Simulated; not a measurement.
# Cl8VLi6Hf, PBE: a self-consistent calculation at fixed positions

Program: an electronic-structure code (development build), plane waves with its own PAW datasets. The cell is a crystal's, with a point defect. It was generated, and needn't be a real material.

## Input

Lengths are in Å, energies in eV and positions fractional. Keys for the starting density, mixing and convergence are left out.

```yaml
crystal:
  lattice:
    - [0.131056, 5.320835, 5.09302]
    - [5.238549, -0.016873, 5.240949]
    - [5.118375, 5.348589, 0.103302]
  atoms:
    - { symbol: Cl, position: [0.243016, 0.243805, 0.260572] }
    - { symbol: Cl, position: [0.738264, 0.747757, 0.759325] }
    - { symbol: V, position: [0.989984, 0.995796, 0.995926] }
    - { symbol: Li, position: [0.487998, 0.018838, 0.951795] }
    - { symbol: Li, position: [0.480636, 0.000576, 0.543794] }
    - { symbol: Li, position: [0.002714, 0.478603, 0.504661] }
    - { symbol: Li, position: [0.005846, 0.499476, 0.989809] }
    - { symbol: Li, position: [0.527151, 0.492268, 0.963486] }
    - { symbol: Li, position: [0.005668, 0.973766, 0.486888] }
    - { symbol: Cl, position: [0.776399, 0.254522, 0.238679] }
    - { symbol: Cl, position: [0.213239, 0.785188, 0.243994] }
    - { symbol: Cl, position: [0.223447, 0.760068, 0.794054] }
    - { symbol: Cl, position: [0.758131, 0.230903, 0.768233] }
    - { symbol: Cl, position: [0.248118, 0.240101, 0.79612] }
    - { symbol: Cl, position: [0.806099, 0.754797, 0.208302] }
    - { symbol: Hf, position: [0.417696, 0.533157, 0.502868] }
kpoints:
  mp_grid: { grid: [3, 3, 3], shift: [0.0, 0.0, 0.0] }
magnetization:
  spin_polarized: false
scf:
  occupations: { method: fermi_dirac }
  lower_state_search: "off"
hamiltonian:
  pseudopotentials: { kind: paw }
  xc: pbe
basis:
  ecutwfc: 420
```

## Result

- Free energy: -28514.4385 eV per cell, -1782.1524 eV per atom (its zero depends on the PAW datasets)
- Energy extrapolated to zero smearing: -28514.2548 eV per cell
- Valence electrons: 113
- k-points at the start of the run: 14
- Spin: not polarised

Electrons near each atom are the smooth valence density's integral over a sphere (radii in Å: Cl 1.28, V 1.40, Li 1.40, Hf 1.40). The spheres may overlap, only waves up to 11 Å⁻¹ are summed, and the values aren't ionic charges.

| Atom | Electrons |
|---|---|
| Cl 1 | 6.24 |
| Cl 2 | 6.28 |
| V 3 | 12.46 |
| Li 4 | 2.95 |
| Li 5 | 2.53 |
| Li 6 | 2.61 |
| Li 7 | 2.86 |
| Li 8 | 2.67 |
| Li 9 | 2.81 |
| Cl 10 | 6.27 |
| Cl 11 | 6.36 |
| Cl 12 | 6.38 |
| Cl 13 | 6.29 |
| Cl 14 | 6.40 |
| Cl 15 | 6.36 |
| Hf 16 | 24.01 |

Long-wave Fourier components of the smooth valence density, as its integral over the cell times exp(-iG·r), in electrons:

| h k l | d, Å | Re | Im |
|---|---|---|---|
| 0 1 0 | 6.102 | -8.33 | 4.67 |
| 1 1 1 | 6.077 | -10.4 | -6.32 |
| 0 0 1 | 5.908 | -5.62 | 2.35 |
| 1 0 0 | 5.867 | -2.95 | -11.2 |
| 1 0 1 | 5.343 | 26.0 | 6.68 |
| 1 1 0 | 5.111 | 27.5 | 8.04 |
| 0 1 1 | 5.108 | 27.9 | -3.43 |
| 0 1 -1 | 3.709 | 25.6 | -3.30 |
| 1 2 1 | 3.705 | 25.5 | 4.01 |
| 1 1 2 | 3.697 | 24.6 | 8.01 |
| 1 -1 0 | 3.688 | 20.6 | 9.25 |
| 2 1 1 | 3.677 | 19.2 | 18.1 |
| 1 0 -1 | 3.527 | 23.2 | 14.8 |
| 1 -1 1 | 3.216 | -6.87 | -13.3 |

This state isn't known to be the ground state.
